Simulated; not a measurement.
# ClC, PBE: a self-consistent calculation at fixed positions

Program: an electronic-structure code (development build), plane waves with its own PAW datasets. The system is an isolated atom, molecule or cluster in a periodic box.

## Input

Lengths are in Å, energies in eV and positions fractional. Keys for the starting density, mixing and convergence are left out.

```yaml
crystal:
  lattice:
    - [8.2396, 0.0, 0.0]
    - [0.0, 8.641847, 0.0]
    - [0.0, 0.0, 9.482729]
  atoms:
    - { symbol: Cl, position: [0.801081, 0.533028, 0.113018] }
    - { symbol: C, position: [0.691948, 0.351718, 0.075888] }
kpoints:
  mp_grid: { grid: [1, 1, 1], shift: [0.0, 0.0, 0.0] }
magnetization:
  spin_polarized: false
scf:
  occupations: { method: fermi_dirac }
  lower_state_search: "off"
hamiltonian:
  pseudopotentials: { kind: paw }
  xc: pbe
basis:
  ecutwfc: 420
```

## Result

- Free energy: -1325.3290 eV per cell, -662.6645 eV per atom (its zero depends on the PAW datasets)
- Energy extrapolated to zero smearing: -1325.2165 eV per cell
- Valence electrons: 11
- k-points at the start of the run: 1
- Spin: not polarised

Electrons near each atom are the smooth valence density's integral over a sphere (radii in Å: Cl 1.28, C 1.06). The spheres may overlap, only waves up to 11 Å⁻¹ are summed, and the values aren't ionic charges.

| Atom | Electrons |
|---|---|
| Cl 1 | 6.17 |
| C 2 | 3.15 |

Long-wave Fourier components of the smooth valence density, as its integral over the cell times exp(-iG·r), in electrons:

| h k l | d, Å | Re | Im |
|---|---|---|---|
| 0 0 1 | 9.483 | 8.25 | -5.93 |
| 0 1 0 | 8.642 | -8.42 | -1.70 |
| 1 0 0 | 8.240 | 0.64 | 9.42 |
| 0 1 1 | 6.387 | -6.71 | 3.14 |
| 0 1 -1 | 6.387 | -5.71 | -6.29 |
| 1 0 1 | 6.220 | 5.38 | 6.45 |
| 1 0 -1 | 6.220 | -4.81 | 7.70 |
| 1 1 0 | 5.963 | 0.36 | -5.88 |
| 1 -1 0 | 5.963 | -2.50 | -8.59 |
| 1 1 1 | 5.048 | -2.75 | -3.89 |
| 1 1 -1 | 5.048 | 4.09 | -4.61 |
| 1 -1 1 | 5.048 | -6.68 | -5.23 |
| 1 -1 -1 | 5.048 | 2.70 | -7.61 |
| 0 0 2 | 4.741 | 2.58 | -7.63 |

This state isn't known to be the ground state.
